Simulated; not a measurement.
# Bi2Ag2K4Au, r2SCAN: a self-consistent calculation at fixed positions

Program: an electronic-structure code (development build), plane waves with its own PAW datasets. The cell is a crystal's, with a point defect. It was generated, and needn't be a real material.

## Input

Lengths are in Å, energies in eV and positions fractional. Keys for the starting density, mixing and convergence are left out.

```yaml
crystal:
  lattice:
    - [5.415502, 4.341538, -0.006581]
    - [5.378099, -4.294405, 0.021611]
    - [-0.00901, 0.021295, -6.488189]
  atoms:
    - { symbol: Bi, position: [0.222752, 0.771289, 0.745471] }
    - { symbol: Bi, position: [0.757654, 0.225576, 0.247822] }
    - { symbol: Ag, position: [0.478371, 0.495184, 0.015068] }
    - { symbol: Ag, position: [0.48966, 0.50219, 0.468971] }
    - { symbol: K, position: [0.681225, 0.969793, 0.745588] }
    - { symbol: K, position: [0.321219, 0.004672, 0.252844] }
    - { symbol: K, position: [0.960605, 0.686368, 0.260216] }
    - { symbol: K, position: [0.022338, 0.333233, 0.765974] }
    - { symbol: Au, position: [0.288971, 0.406798, 0.253306] }
kpoints:
  mp_grid: { grid: [3, 3, 3], shift: [0.5, 0.5, 0.0] }
magnetization:
  spin_polarized: false
scf:
  occupations: { method: fermi_dirac }
  lower_state_search: "off"
hamiltonian:
  pseudopotentials: { kind: paw }
  xc: r2scan
basis:
  ecutwfc: 500
```

## Result

- Free energy: -59361.9423 eV per cell, -6595.7714 eV per atom (its zero depends on the PAW datasets)
- Energy extrapolated to zero smearing: -59361.9017 eV per cell
- Valence electrons: 123
- k-points at the start of the run: 14
- Spin: not polarised

Electrons near each atom are the smooth valence density's integral over a sphere (radii in Å: Bi 1.40, Ag 1.40, K 1.40, Au 1.40). The spheres may overlap, only waves up to 11 Å⁻¹ are summed, and the values aren't ionic charges.

| Atom | Electrons |
|---|---|
| Bi 1 | 12.91 |
| Bi 2 | 12.93 |
| Ag 3 | 18.40 |
| Ag 4 | 18.47 |
| K 5 | 7.82 |
| K 6 | 7.90 |
| K 7 | 7.93 |
| K 8 | 7.82 |
| Au 9 | 18.53 |

Long-wave Fourier components of the smooth valence density, as its integral over the cell times exp(-iG·r), in electrons:

| h k l | d, Å | Re | Im |
|---|---|---|---|
| 1 0 0 | 6.772 | -27.3 | -19.3 |
| 0 1 0 | 6.715 | -37.0 | -8.13 |
| 0 0 1 | 6.488 | -0.37 | -22.1 |
| 1 1 0 | 5.397 | 35.5 | 20.2 |
| 1 0 1 | 4.693 | -2.17 | 9.24 |
| 0 1 -1 | 4.682 | 20.2 | -18.4 |
| 1 0 -1 | 4.677 | 2.75 | -10.4 |
| 0 1 1 | 4.650 | -21.0 | 14.4 |
| 1 -1 0 | 4.318 | 13.0 | 11.9 |
| 1 1 -1 | 4.155 | -14.2 | 0.72 |
| 1 1 1 | 4.143 | 14.1 | 0.46 |
| 1 -1 1 | 3.606 | -7.68 | -13.0 |
| 1 -1 -1 | 3.584 | 7.70 | 15.2 |
| 2 0 0 | 3.386 | 1.08 | 10.6 |

This state isn't known to be the ground state.
